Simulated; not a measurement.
# I2Zn2O8H2, PBE: a self-consistent calculation at fixed positions

Program: an electronic-structure code (development build), plane waves with its own PAW datasets. The cell is a slab in vacuum. It was generated, and needn't be a real material.

## Input

Lengths are in Å, energies in eV and positions fractional. Keys for the starting density, mixing and convergence are left out.

```yaml
crystal:
  lattice:
    - [6.133602, 0.0, 0.0]
    - [0.008543, 6.262041, 0.0]
    - [0.0, 0.0, 22.73441881]
  atoms:
    - { symbol: I, position: [0.426136, 0.643738, 0.42981161] }
    - { symbol: I, position: [0.77146, 0.148719, 0.50489714] }
    - { symbol: Zn, position: [0.256436, 0.892932, 0.5617712] }
    - { symbol: Zn, position: [0.255978, 0.393552, 0.55991334] }
    - { symbol: O, position: [0.13516, 0.645009, 0.4162853] }
    - { symbol: O, position: [0.942561, 0.149037, 0.43883496] }
    - { symbol: O, position: [0.441021, 0.425969, 0.47977547] }
    - { symbol: O, position: [0.905285, 0.932867, 0.54051091] }
    - { symbol: O, position: [0.607548, 0.424746, 0.58371471] }
    - { symbol: O, position: [0.762637, 0.926015, 0.4547404] }
    - { symbol: O, position: [0.349459, 0.144913, 0.51295276] }
    - { symbol: O, position: [0.052577, 0.641823, 0.54687061] }
    - { symbol: H, position: [0.454642, 0.135798, 0.4809895] }
    - { symbol: H, position: [0.892134, 0.64047, 0.54399159] }
kpoints:
  mp_grid: { grid: [3, 3, 1], shift: [0.5, 0.0, 0.0] }
magnetization:
  spin_polarized: false
scf:
  occupations: { method: fermi_dirac }
hamiltonian:
  pseudopotentials: { kind: paw }
  xc: pbe
basis:
  ecutwfc: 420
```

## Result

- Free energy: -26211.6053 eV per cell, -1872.2575 eV per atom (its zero depends on the PAW datasets)
- Energy extrapolated to zero smearing: -26211.5151 eV per cell
- Valence electrons: 108
- k-points at the start of the run: 5
- Spin: not polarised

Electrons near each atom are the smooth valence density's integral over a sphere (radii in Å: I 1.40, Zn 1.40, O 0.95, H 0.66). The spheres may overlap, only waves up to 11 Å⁻¹ are summed, and the values aren't ionic charges.

| Atom | Electrons |
|---|---|
| I 1 | 15.76 |
| I 2 | 16.22 |
| Zn 3 | 11.07 |
| Zn 4 | 11.30 |
| O 5 | 5.61 |
| O 6 | 5.58 |
| O 7 | 5.79 |
| O 8 | 5.76 |
| O 9 | 5.34 |
| O 10 | 5.65 |
| O 11 | 5.84 |
| O 12 | 5.79 |
| H 13 | 1.06 |
| H 14 | 0.98 |

Long-wave Fourier components of the smooth valence density, as its integral over the cell times exp(-iG·r), in electrons:

| h k l | d, Å | Re | Im |
|---|---|---|---|
| 0 0 1 | 22.734 | -101 | 1.40 |
| 0 0 2 | 11.367 | 81.4 | -3.11 |
| 0 0 3 | 7.578 | -54.1 | 5.25 |
| 0 1 0 | 6.262 | -0.79 | -0.57 |
| 1 0 0 | 6.134 | -5.35 | -11.4 |
| 0 1 1 | 6.037 | 4.78 | 3.47 |
| 0 1 -1 | 6.037 | -6.43 | 0.39 |
| 1 0 1 | 5.922 | 7.29 | 11.8 |
| 1 0 -1 | 5.922 | 2.04 | 7.41 |
| 0 0 4 | 5.684 | 25.1 | -7.61 |
| 0 1 2 | 5.485 | -4.36 | -8.37 |
| 0 1 -2 | 5.485 | 14.5 | -2.85 |
| 1 0 2 | 5.398 | -8.40 | -9.11 |
| 1 0 -2 | 5.398 | 2.62 | -0.13 |

This state isn't known to be the ground state.
